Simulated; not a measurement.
# Sb4Y4, PBE: a self-consistent calculation at fixed positions

Program: an electronic-structure code (development build), plane waves with its own PAW datasets. The cell is disordered. It was generated, and needn't be a real material.

## Input

Lengths are in Å, energies in eV and positions fractional. Keys for the starting density, mixing and convergence are left out.

```yaml
crystal:
  lattice:
    - [5.928069, -0.10831, 0.566658]
    - [0.477576, 5.735615, -0.973586]
    - [-0.818683, -0.199006, 6.952567]
  atoms:
    - { symbol: Sb, position: [0.958042, 0.010208, 0.156935] }
    - { symbol: Sb, position: [0.661185, 0.200089, 0.457736] }
    - { symbol: Sb, position: [0.355701, 0.681192, 0.684779] }
    - { symbol: Sb, position: [0.316712, 0.364025, 0.233422] }
    - { symbol: "Y", position: [0.170357, 0.156176, 0.586631] }
    - { symbol: "Y", position: [0.455167, 0.832225, 0.129924] }
    - { symbol: "Y", position: [0.703307, 0.315945, 0.905689] }
    - { symbol: "Y", position: [0.894228, 0.651756, 0.420559] }
kpoints:
  mp_grid: { grid: [3, 3, 3], shift: [0.0, 0.0, 0.0] }
magnetization:
  spin_polarized: false
scf:
  occupations: { method: tetrahedron }
  lower_state_search: "off"
hamiltonian:
  pseudopotentials: { kind: paw }
  xc: pbe
basis:
  ecutwfc: 420
```

## Result

- Free energy: -41335.8235 eV per cell, -5166.9779 eV per atom (its zero depends on the PAW datasets)
- Valence electrons: 104
- k-points at the start of the run: 14
- Spin: not polarised

Electrons near each atom are the smooth valence density's integral over a sphere (radii in Å: Sb 1.40, Y 1.40). The spheres may overlap, only waves up to 11 Å⁻¹ are summed, and the values aren't ionic charges.

| Atom | Electrons |
|---|---|
| Sb 1 | 13.24 |
| Sb 2 | 13.32 |
| Sb 3 | 13.13 |
| Sb 4 | 13.24 |
| Y 5 | 8.92 |
| Y 6 | 8.94 |
| Y 7 | 8.81 |
| Y 8 | 8.86 |

Long-wave Fourier components of the smooth valence density, as its integral over the cell times exp(-iG·r), in electrons:

| h k l | d, Å | Re | Im |
|---|---|---|---|
| 0 0 1 | 6.857 | -11.4 | -16.9 |
| 1 0 0 | 5.949 | -7.40 | -4.01 |
| 0 1 0 | 5.710 | 3.53 | -11.3 |
| 0 1 -1 | 4.903 | 11.6 | 11.9 |
| 1 0 -1 | 4.520 | -3.77 | 7.35 |
| 1 0 1 | 4.467 | 2.42 | -5.64 |
| 1 1 0 | 4.214 | 19.6 | 6.25 |
| 1 -1 0 | 4.031 | 2.17 | 6.60 |
| 0 1 1 | 4.007 | -2.92 | -3.30 |
| 1 1 -1 | 3.873 | -8.11 | -16.3 |
| 1 -1 1 | 3.700 | 4.58 | -9.38 |
| 0 0 2 | 3.429 | -3.79 | -14.3 |
| 1 1 1 | 3.361 | 20.2 | 3.11 |
| 1 -1 -1 | 3.287 | 5.80 | 20.7 |

This state isn't known to be the ground state.
